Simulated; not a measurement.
# O8Sr4Eu2, revPBE: a self-consistent calculation at fixed positions

Program: an electronic-structure code (development build), plane waves with its own PAW datasets. The cell is a known structure type with other elements put in, then strained and with its atoms displaced. It was generated, and needn't be a real material.

## Input

Lengths are in Å, energies in eV and positions fractional. Keys for the starting density, mixing and convergence are left out.

```yaml
crystal:
  lattice:
    - [6.207365, 0.094623, -0.18651]
    - [0.158856, 10.352843, 0.117152]
    - [-0.109327, 0.040904, 3.634061]
  atoms:
    - { symbol: O, position: [0.360495, 0.308777, 0.995616] }
    - { symbol: O, position: [0.649906, 0.693061, 0.017352] }
    - { symbol: O, position: [0.869634, 0.188573, 0.002257] }
    - { symbol: O, position: [0.152395, 0.806051, 0.001625] }
    - { symbol: Sr, position: [0.056934, 0.321366, 0.485453] }
    - { symbol: Sr, position: [0.947238, 0.679313, 0.497274] }
    - { symbol: Sr, position: [0.567393, 0.179158, 0.495216] }
    - { symbol: Sr, position: [0.428197, 0.821743, 0.519312] }
    - { symbol: Eu, position: [0.989376, 0.997927, 0.004623] }
    - { symbol: Eu, position: [0.506334, 0.500628, 0.97131] }
    - { symbol: O, position: [0.228043, 0.03751, 0.50326] }
    - { symbol: O, position: [0.765772, 0.94479, 0.510081] }
    - { symbol: O, position: [0.733552, 0.460058, 0.495963] }
    - { symbol: O, position: [0.262953, 0.554898, 0.48738] }
kpoints:
  mp_grid: { grid: [3, 2, 5], shift: [0.0, 0.5, 0.0] }
magnetization:
  spin_polarized: false
scf:
  occupations: { method: fermi_dirac, width: 0.0807 }
  lower_state_search: "off"
hamiltonian:
  pseudopotentials: { kind: paw }
  xc: revpbe
basis:
  ecutwfc: 420
```

## Result

- Free energy: -36299.9780 eV per cell, -2592.8556 eV per atom (its zero depends on the PAW datasets)
- Energy extrapolated to zero smearing: -36299.5301 eV per cell
- Valence electrons: 122
- k-points at the start of the run: 15
- Spin: not polarised

Electrons near each atom are the smooth valence density's integral over a sphere (radii in Å: O 0.95, Sr 1.40, Eu 1.40). The spheres may overlap, only waves up to 11 Å⁻¹ are summed, and the values aren't ionic charges.

| Atom | Electrons |
|---|---|
| O 1 | 5.63 |
| O 2 | 5.62 |
| O 3 | 5.67 |
| O 4 | 5.64 |
| Sr 5 | 8.11 |
| Sr 6 | 8.16 |
| Sr 7 | 8.09 |
| Sr 8 | 8.15 |
| Eu 9 | 14.97 |
| Eu 10 | 14.88 |
| O 11 | 5.59 |
| O 12 | 5.60 |
| O 13 | 5.62 |
| O 14 | 5.61 |

Long-wave Fourier components of the smooth valence density, as its integral over the cell times exp(-iG·r), in electrons:

| h k l | d, Å | Re | Im |
|---|---|---|---|
| 0 1 0 | 10.347 | 0.10 | 1.59 |
| 1 0 0 | 6.197 | 1.01 | 0.83 |
| 1 1 0 | 5.392 | 23.9 | 0.00 |
| 1 -1 0 | 5.244 | 21.7 | -0.05 |
| 0 2 0 | 5.173 | 10.4 | 0.33 |
| 1 2 0 | 4.035 | 6.71 | 1.24 |
| 1 -2 0 | 3.911 | -6.78 | 2.04 |
| 0 0 1 | 3.628 | -0.88 | 0.94 |
| 0 1 1 | 3.450 | -0.27 | -1.53 |
| 0 3 0 | 3.449 | 0.06 | 1.89 |
| 0 1 -1 | 3.399 | 0.68 | 0.02 |
| 1 0 -1 | 3.217 | -0.53 | 3.84 |
| 2 0 0 | 3.098 | 10.7 | 0.39 |
| 1 -1 -1 | 3.076 | 30.2 | -0.41 |

This state isn't known to be the ground state.
